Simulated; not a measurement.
# Ta2Te6Cd2, PBE: a self-consistent calculation at fixed positions

Program: an electronic-structure code (development build), plane waves with its own PAW datasets. The cell is a known structure type with other elements put in, then strained and with its atoms displaced. It was generated, and needn't be a real material.

## Input

Lengths are in Å, energies in eV and positions fractional. Keys for the starting density, mixing and convergence are left out.

```yaml
crystal:
  lattice:
    - [7.581536, -0.025227, 0.0041]
    - [-0.012346, 3.736196, 0.00866]
    - [-3.342774, 0.033631, 9.61915]
  atoms:
    - { symbol: Ta, position: [0.340045, 0.32865, 0.301173] }
    - { symbol: Ta, position: [0.659592, 0.853078, 0.699862] }
    - { symbol: Te, position: [0.939894, 0.372248, 0.189379] }
    - { symbol: Te, position: [0.056271, 0.864832, 0.814417] }
    - { symbol: Te, position: [0.479422, 0.863731, 0.157687] }
    - { symbol: Te, position: [0.51754, 0.368937, 0.838899] }
    - { symbol: Te, position: [0.716017, 0.344085, 0.49545] }
    - { symbol: Te, position: [0.28853, 0.852717, 0.507126] }
    - { symbol: Cd, position: [0.106537, 0.874317, 0.086886] }
    - { symbol: Cd, position: [0.876013, 0.363566, 0.914429] }
kpoints:
  mp_grid: { grid: [3, 5, 2], shift: [0.5, 0.5, 0.5] }
magnetization:
  spin_polarized: false
scf:
  occupations: { method: methfessel_paxton, width: 0.0229 }
  lower_state_search: "off"
hamiltonian:
  pseudopotentials: { kind: paw }
  xc: pbe
basis:
  ecutwfc: 420
```

## Result

- Free energy: -78252.4761 eV per cell, -7825.2476 eV per atom (its zero depends on the PAW datasets)
- Energy extrapolated to zero smearing: -78252.4760 eV per cell
- Valence electrons: 162
- k-points at the start of the run: 15
- Spin: not polarised

Electrons near each atom are the smooth valence density's integral over a sphere (radii in Å: Ta 1.40, Te 1.40, Cd 1.40). The spheres may overlap, only waves up to 11 Å⁻¹ are summed, and the values aren't ionic charges.

| Atom | Electrons |
|---|---|
| Ta 1 | 11.09 |
| Ta 2 | 11.12 |
| Te 3 | 14.27 |
| Te 4 | 14.25 |
| Te 5 | 14.19 |
| Te 6 | 14.23 |
| Te 7 | 14.12 |
| Te 8 | 14.13 |
| Cd 9 | 19.19 |
| Cd 10 | 19.21 |

Long-wave Fourier components of the smooth valence density, as its integral over the cell times exp(-iG·r), in electrons:

| h k l | d, Å | Re | Im |
|---|---|---|---|
| 0 0 1 | 9.621 | 22.7 | 0.17 |
| 1 0 0 | 7.163 | 7.19 | 1.65 |
| 1 0 -1 | 6.936 | 51.5 | 2.21 |
| 1 0 1 | 5.012 | 5.70 | 0.06 |
| 0 0 2 | 4.810 | -2.94 | -0.23 |
| 1 0 -2 | 4.785 | 16.3 | 0.97 |
| 2 0 -1 | 3.787 | 27.0 | 1.46 |
| 0 1 0 | 3.736 | 1.67 | -1.13 |
| 2 0 0 | 3.581 | 14.7 | 1.71 |
| 1 0 2 | 3.498 | -0.99 | 0.08 |
| 0 1 1 | 3.488 | -2.99 | -0.18 |
| 0 1 -1 | 3.477 | 2.65 | 1.21 |
| 2 0 -2 | 3.468 | -13.2 | 2.61 |
| 1 0 -3 | 3.367 | 12.1 | -0.10 |

This state isn't known to be the ground state.
